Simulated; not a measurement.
# O4Bi4K4, r2SCAN: a self-consistent calculation at fixed positions

Program: an electronic-structure code (development build), plane waves with its own PAW datasets. The cell is a known structure type with other elements put in, at an estimated volume. It was generated, and needn't be a real material.

## Input

Lengths are in Å, energies in eV and positions fractional. Keys for the starting density, mixing and convergence are left out.

```yaml
crystal:
  lattice:
    - [0.0, 0.0, 5.72993]
    - [5.204826, -5.204826, 2.864965]
    - [5.204826, 5.204826, -2.864965]
  atoms:
    - { symbol: O, position: [0.2469, 0.2065, 0.2065] }
    - { symbol: O, position: [0.5466, 0.2065, 0.7935] }
    - { symbol: O, position: [0.2469, 0.7935, 0.7935] }
    - { symbol: O, position: [0.9596, 0.7935, 0.2065] }
    - { symbol: Bi, position: [0.398, 0.204, 0.5] }
    - { symbol: Bi, position: [0.398, 0.5, 0.796] }
    - { symbol: Bi, position: [0.102, 0.796, 0.5] }
    - { symbol: Bi, position: [0.102, 0.5, 0.204] }
    - { symbol: K, position: [0.7413, 0.1771, 0.1771] }
    - { symbol: K, position: [0.0816, 0.1771, 0.8229] }
    - { symbol: K, position: [0.7413, 0.8229, 0.8229] }
    - { symbol: K, position: [0.4358, 0.8229, 0.1771] }
kpoints:
  mp_grid: { grid: [4, 3, 3], shift: [0.0, 0.5, 0.5] }
magnetization:
  spin_polarized: false
scf:
  occupations: { method: fermi_dirac }
  lower_state_search: "off"
hamiltonian:
  pseudopotentials: { kind: paw }
  xc: r2scan
basis:
  ecutwfc: 500
```

## Result

- Free energy: -58086.3693 eV per cell, -4840.5308 eV per atom (its zero depends on the PAW datasets)
- Energy extrapolated to zero smearing: -58086.3040 eV per cell
- Valence electrons: 120
- k-points at the start of the run: 14
- Spin: not polarised

Electrons near each atom are the smooth valence density's integral over a sphere (radii in Å: O 0.95, Bi 1.40, K 1.40). The spheres may overlap, only waves up to 11 Å⁻¹ are summed, and the values aren't ionic charges.

| Atom | Electrons |
|---|---|
| O 1 | 5.70 |
| O 2 | 5.70 |
| O 3 | 5.70 |
| O 4 | 5.70 |
| Bi 5 | 12.88 |
| Bi 6 | 12.88 |
| Bi 7 | 12.88 |
| Bi 8 | 12.88 |
| K 9 | 7.85 |
| K 10 | 7.85 |
| K 11 | 7.85 |
| K 12 | 7.85 |

Long-wave Fourier components of the smooth valence density, as its integral over the cell times exp(-iG·r), in electrons:

| h k l | d, Å | Re | Im |
|---|---|---|---|
| 0 0 1 | 7.361 | 1.44 | 0.00 |
| 0 1 0 | 7.361 | 1.44 | 0.00 |
| 0 1 -1 | 5.205 | -6.23 | 0.00 |
| 0 1 1 | 5.205 | -6.23 | 0.00 |
| 1 0 0 | 5.020 | -0.81 | -27.9 |
| 1 0 -1 | 5.020 | -0.81 | 27.9 |
| 1 1 0 | 5.020 | -0.81 | 27.9 |
| 1 1 -1 | 5.020 | -0.81 | -27.9 |
| 0 0 2 | 3.680 | -28.4 | 0.00 |
| 0 2 0 | 3.680 | -28.4 | 0.00 |
| 1 0 1 | 3.613 | 0.01 | -5.40 |
| 1 1 -2 | 3.613 | 0.01 | -5.40 |
| 1 0 -2 | 3.613 | 0.01 | 5.41 |
| 1 1 1 | 3.613 | 0.01 | 5.40 |

This state isn't known to be the ground state.
